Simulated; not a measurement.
# Bi4Ag4Re2O6, r2SCAN: a self-consistent calculation at fixed positions

Program: an electronic-structure code (development build), plane waves with its own PAW datasets. The cell is a stack of two films. It was generated, and needn't be a real material.

## Input

Lengths are in Å, energies in eV and positions fractional. Keys for the starting density, mixing and convergence are left out.

```yaml
crystal:
  lattice:
    - [4.30712, -0.12533, 0.147362]
    - [0.14463, -5.235061, -0.101538]
    - [0.428307, 0.25574, 13.027194]
  atoms:
    - { symbol: Bi, position: [0.43185, 0.504722, 0.122767] }
    - { symbol: Bi, position: [0.467189, 0.001445, 0.546173] }
    - { symbol: Ag, position: [0.924018, 0.4914, 0.280545] }
    - { symbol: Ag, position: [0.994999, 0.029308, 0.373769] }
    - { symbol: Bi, position: [0.053852, 0.498794, 0.509206] }
    - { symbol: Bi, position: [0.993926, 0.991326, 0.156847] }
    - { symbol: Ag, position: [0.456564, 0.256724, 0.331051] }
    - { symbol: Ag, position: [0.468639, 0.740618, 0.315995] }
    - { symbol: Re, position: [0.429914, 0.724035, 0.737648] }
    - { symbol: Re, position: [0.944346, 0.231319, 0.829558] }
    - { symbol: O, position: [0.157251, 0.019648, 0.730468] }
    - { symbol: O, position: [0.616318, 0.372452, 0.758615] }
    - { symbol: O, position: [0.13374, 0.029693, 0.944769] }
    - { symbol: O, position: [0.634669, 0.849297, 0.840814] }
    - { symbol: O, position: [0.141032, 0.541576, 0.833622] }
    - { symbol: O, position: [0.643675, 0.417579, 0.932126] }
kpoints:
  mp_grid: { grid: [4, 4, 2], shift: [0.5, 0.0, 0.5] }
magnetization:
  spin_polarized: false
scf:
  occupations: { method: gaussian, width: 0.1972 }
  lower_state_search: "off"
hamiltonian:
  pseudopotentials: { kind: paw }
  xc: r2scan
basis:
  ecutwfc: 500
```

## Result

- Free energy: -105219.8611 eV per cell, -6576.2413 eV per atom (its zero depends on the PAW datasets)
- Energy extrapolated to zero smearing: -105219.7923 eV per cell
- Valence electrons: 202
- k-points at the start of the run: 16
- Spin: not polarised

Electrons near each atom are the smooth valence density's integral over a sphere (radii in Å: Bi 1.40, Ag 1.40, Re 1.40, O 0.95). The spheres may overlap, only waves up to 11 Å⁻¹ are summed, and the values aren't ionic charges.

| Atom | Electrons |
|---|---|
| Bi 1 | 12.76 |
| Bi 2 | 12.81 |
| Ag 3 | 18.52 |
| Ag 4 | 18.41 |
| Bi 5 | 12.79 |
| Bi 6 | 12.76 |
| Ag 7 | 18.51 |
| Ag 8 | 18.53 |
| Re 9 | 14.19 |
| Re 10 | 14.28 |
| O 11 | 5.87 |
| O 12 | 5.77 |
| O 13 | 5.46 |
| O 14 | 5.62 |
| O 15 | 5.69 |
| O 16 | 5.52 |

Long-wave Fourier components of the smooth valence density, as its integral over the cell times exp(-iG·r), in electrons:

| h k l | d, Å | Re | Im |
|---|---|---|---|
| 0 0 1 | 12.996 | -20.3 | -28.3 |
| 0 0 2 | 6.498 | -45.7 | 44.2 |
| 0 1 0 | 5.225 | -2.36 | -5.59 |
| 0 1 -1 | 4.920 | -7.21 | -8.28 |
| 0 1 1 | 4.779 | -10.6 | 3.42 |
| 0 0 3 | 4.332 | 1.30 | -2.47 |
| 1 0 0 | 4.295 | -0.98 | -10.9 |
| 1 0 1 | 4.164 | 4.84 | 2.83 |
| 0 1 -2 | 4.158 | -3.10 | -9.25 |
| 1 0 -1 | 3.997 | 2.78 | 10.9 |
| 0 1 2 | 3.991 | 23.9 | -4.62 |
| 1 0 2 | 3.702 | -0.80 | 4.26 |
| 1 0 -2 | 3.475 | 14.3 | -11.9 |
| 1 1 0 | 3.418 | 18.2 | -25.2 |

This state isn't known to be the ground state.
